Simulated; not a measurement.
# Cl12Ru4, r2SCAN: a self-consistent calculation at fixed positions

Program: an electronic-structure code (development build), plane waves with its own PAW datasets. The cell is strained, with displaced atoms. It was generated, and needn't be a real material.

## Input

Lengths are in Å, energies in eV and positions fractional. Keys for the starting density, mixing and convergence are left out.

```yaml
crystal:
  lattice:
    - [10.39069, -0.195283, -0.240986]
    - [-0.104029, 5.741019, 0.056492]
    - [-0.139134, 0.061226, 5.826409]
  atoms:
    - { symbol: Cl, position: [0.600669, 0.290945, 0.605376] }
    - { symbol: Cl, position: [0.895936, 0.222246, 0.585435] }
    - { symbol: Cl, position: [0.092992, 0.770684, 0.37947] }
    - { symbol: Cl, position: [0.395218, 0.760592, 0.385883] }
    - { symbol: Ru, position: [0.256697, 0.009141, 0.26862] }
    - { symbol: Ru, position: [0.249705, 0.451093, 0.226355] }
    - { symbol: Ru, position: [0.767571, 0.017603, 0.758295] }
    - { symbol: Ru, position: [0.751227, 0.514151, 0.736718] }
    - { symbol: Cl, position: [0.402143, 0.236998, 0.121082] }
    - { symbol: Cl, position: [0.088148, 0.237571, 0.086941] }
    - { symbol: Cl, position: [0.909585, 0.776229, 0.904659] }
    - { symbol: Cl, position: [0.592062, 0.77711, 0.902806] }
    - { symbol: Cl, position: [0.245492, 0.252408, 0.57009] }
    - { symbol: Cl, position: [0.738712, 0.763017, 0.452823] }
    - { symbol: Cl, position: [0.260268, 0.743537, 0.954376] }
    - { symbol: Cl, position: [0.773332, 0.264869, 0.042587] }
kpoints:
  mp_grid: { grid: [2, 3, 3], shift: [0.0, 0.0, 0.5] }
magnetization:
  spin_polarized: false
scf:
  occupations: { method: fermi_dirac }
  lower_state_search: "off"
hamiltonian:
  pseudopotentials: { kind: paw }
  xc: r2scan
basis:
  ecutwfc: 500
```

## Result

- Free energy: -36573.4104 eV per cell, -2285.8382 eV per atom (its zero depends on the PAW datasets)
- Energy extrapolated to zero smearing: -36573.2446 eV per cell
- Valence electrons: 148
- k-points at the start of the run: 10
- Spin: not polarised

Electrons near each atom are the smooth valence density's integral over a sphere (radii in Å: Cl 1.28, Ru 1.40). The spheres may overlap, only waves up to 11 Å⁻¹ are summed, and the values aren't ionic charges.

| Atom | Electrons |
|---|---|
| Cl 1 | 6.43 |
| Cl 2 | 6.51 |
| Cl 3 | 6.29 |
| Cl 4 | 6.41 |
| Ru 5 | 15.78 |
| Ru 6 | 15.59 |
| Ru 7 | 15.83 |
| Ru 8 | 15.59 |
| Cl 9 | 6.52 |
| Cl 10 | 6.37 |
| Cl 11 | 6.38 |
| Cl 12 | 6.22 |
| Cl 13 | 6.34 |
| Cl 14 | 6.43 |
| Cl 15 | 6.32 |
| Cl 16 | 6.43 |

Long-wave Fourier components of the smooth valence density, as the integral over the cell of the density times exp(-iG·r), in electrons:

| h k l | d, Å | Re | Im |
|---|---|---|---|
| 1 0 0 | 10.377 | 1.89 | -0.01 |
| 0 0 1 | 5.821 | 0.90 | -0.54 |
| 0 1 0 | 5.737 | 3.72 | -4.97 |
| 2 0 0 | 5.189 | -58.4 | 5.79 |
| 1 0 -1 | 5.181 | 61.6 | -3.40 |
| 1 -1 0 | 5.100 | 6.48 | 0.94 |
| 1 0 1 | 4.979 | -58.2 | 0.13 |
| 1 1 0 | 4.946 | -0.79 | -2.54 |
| 0 1 1 | 4.126 | -3.62 | -1.15 |
| 0 1 -1 | 4.048 | 1.75 | 1.25 |
| 2 0 -1 | 3.966 | 1.90 | 2.86 |
| 2 -1 0 | 3.919 | -0.40 | -0.14 |
| 1 -1 -1 | 3.914 | 0.05 | 6.87 |
| 2 0 1 | 3.787 | 1.19 | 0.54 |

This state isn't known to be the ground state.
